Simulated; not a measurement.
# Ni7Ce3Pb2, PBE: a self-consistent calculation at fixed positions

Program: an electronic-structure code (development build), plane waves with its own PAW datasets. The cell is disordered. It was generated, and needn't be a real material.

## Input

Lengths are in Å, energies in eV and positions fractional. Keys for the starting density, mixing and convergence are left out.

```yaml
crystal:
  lattice:
    - [5.879859, -0.345657, -0.647714]
    - [-0.633766, 6.515313, -1.178131]
    - [-0.663671, 0.650279, 6.37436]
  atoms:
    - { symbol: Ni, position: [0.958115, 0.897716, 0.983602] }
    - { symbol: Ce, position: [0.900994, 0.817685, 0.521929] }
    - { symbol: Ni, position: [0.392103, 0.632548, 0.949107] }
    - { symbol: Ni, position: [0.984411, 0.504526, 0.800133] }
    - { symbol: Ni, position: [0.297845, 0.82871, 0.242102] }
    - { symbol: Ni, position: [0.561653, 0.418649, 0.723896] }
    - { symbol: Ni, position: [0.659961, 0.996504, 0.160226] }
    - { symbol: Ni, position: [0.260235, 0.567224, 0.495424] }
    - { symbol: Pb, position: [0.87459, 0.259415, 0.468085] }
    - { symbol: Pb, position: [0.914846, 0.508324, 0.168583] }
    - { symbol: Ce, position: [0.303339, 0.258034, 0.146813] }
    - { symbol: Ce, position: [0.469667, 0.980787, 0.709466] }
kpoints:
  mp_grid: { grid: [3, 3, 3], shift: [0.0, 0.0, 0.5] }
magnetization:
  spin_polarized: false
scf:
  occupations: { method: fermi_dirac }
  lower_state_search: "off"
hamiltonian:
  pseudopotentials: { kind: paw }
  xc: pbe
basis:
  ecutwfc: 420
```

## Result

- Free energy: -84415.3794 eV per cell, -7034.6149 eV per atom (its zero depends on the PAW datasets)
- Energy extrapolated to zero smearing: -84414.9882 eV per cell
- Valence electrons: 190
- k-points at the start of the run: 14
- Spin: not polarised

Electrons near each atom are the smooth valence density's integral over a sphere (radii in Å: Ni 1.38, Ce 1.40, Pb 1.40). The spheres may overlap, only waves up to 11 Å⁻¹ are summed, and the values aren't ionic charges.

| Atom | Electrons |
|---|---|
| Ni 1 | 17.44 |
| Ce 2 | 9.44 |
| Ni 3 | 17.47 |
| Ni 4 | 17.70 |
| Ni 5 | 17.58 |
| Ni 6 | 17.45 |
| Ni 7 | 17.63 |
| Ni 8 | 17.64 |
| Pb 9 | 12.34 |
| Pb 10 | 12.34 |
| Ce 11 | 9.31 |
| Ce 12 | 9.36 |

Long-wave Fourier components of the smooth valence density, as its integral over the cell times exp(-iG·r), in electrons:

| h k l | d, Å | Re | Im |
|---|---|---|---|
| 0 1 0 | 6.561 | -19.7 | 26.0 |
| 0 0 1 | 6.259 | 16.3 | -1.74 |
| 1 0 0 | 5.719 | 3.02 | -7.44 |
| 1 0 -1 | 4.801 | 6.21 | 6.91 |
| 0 1 -1 | 4.769 | 6.00 | 49.0 |
| 1 -1 0 | 4.674 | -29.8 | 15.6 |
| 0 1 1 | 4.321 | 21.1 | -18.9 |
| 1 1 0 | 4.021 | 17.8 | 21.3 |
| 1 -1 -1 | 3.972 | -1.85 | -19.8 |
| 1 0 1 | 3.812 | -7.87 | 2.17 |
| 1 1 -1 | 3.784 | -2.20 | -4.84 |
| 1 -1 1 | 3.553 | 25.0 | 12.6 |
| 0 2 0 | 3.280 | 36.5 | 18.5 |
| 0 0 2 | 3.129 | -3.31 | -10.2 |

This state isn't known to be the ground state.
